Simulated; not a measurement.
# Au2InTm, a composed functional: a self-consistent calculation at fixed positions

Program: an electronic-structure code (development build), plane waves with its own PAW datasets. The cell is a crystal's, with a point defect. It was generated, and needn't be a real material.

## Input

Lengths are in Å, energies in eV and positions fractional. Keys for the starting density, mixing and convergence are left out.

```yaml
crystal:
  lattice:
    - [-0.010052, 3.401193, 3.40836]
    - [3.39273, 0.004153, 3.394155]
    - [3.397464, 3.391721, -0.00058]
  atoms:
    - { symbol: Au, position: [0.188135, 0.255552, 0.20987] }
    - { symbol: In, position: [0.74272, 0.864917, 0.718233] }
    - { symbol: Tm, position: [0.433224, 0.547848, 0.487724] }
    - { symbol: Au, position: [0.930632, 0.081727, 0.994007] }
kpoints:
  mp_grid: { grid: [5, 5, 5], shift: [0.0, 0.5, 0.5] }
magnetization:
  spin_polarized: false
scf:
  occupations: { method: fermi_dirac }
  lower_state_search: standard
hamiltonian:
  pseudopotentials: { kind: paw }
  xc: { exchange: r2scan, correlation: pbesol }
basis:
  ecutwfc: 500
```

## Result

- Free energy: -44910.0375 eV per cell, -11227.5094 eV per atom (its zero depends on the PAW datasets)
- Energy extrapolated to zero smearing: -44909.8844 eV per cell
- Valence electrons: 74
- k-points at the start of the run: 63
- Spin: not polarised

Electrons near each atom are the smooth valence density's integral over a sphere (radii in Å: Au 1.40, In 1.40, Tm 1.40). The spheres may overlap, only waves up to 11 Å⁻¹ are summed, and the values aren't ionic charges.

| Atom | Electrons |
|---|---|
| Au 1 | 18.07 |
| In 2 | 11.71 |
| Tm 3 | 21.11 |
| Au 4 | 17.99 |

Long-wave Fourier components of the smooth valence density, as the integral over the cell of the density times exp(-iG·r), in electrons:

| h k l | d, Å | Re | Im |
|---|---|---|---|
| 1 0 0 | 3.937 | 1.44 | -5.29 |
| 0 0 1 | 3.923 | -2.01 | -5.57 |
| 1 1 1 | 3.922 | -15.7 | -0.58 |
| 0 1 0 | 3.916 | 0.79 | -8.96 |
| 1 1 0 | 3.401 | 11.0 | 1.76 |
| 0 1 1 | 3.400 | 8.05 | -8.31 |
| 1 0 1 | 3.394 | 7.85 | 4.16 |
| 1 0 -1 | 2.410 | 36.6 | 8.53 |
| 2 1 1 | 2.408 | 30.2 | 16.8 |
| 1 -1 0 | 2.404 | 28.4 | 24.4 |
| 1 1 2 | 2.400 | 34.2 | 9.03 |
| 1 2 1 | 2.400 | 31.4 | -6.83 |
| 0 1 -1 | 2.398 | 33.0 | -17.2 |
| 2 1 0 | 2.056 | -11.3 | -2.10 |

This state isn't known to be the ground state. Spin polarisation was switched off, and a magnetic state may lie much lower.
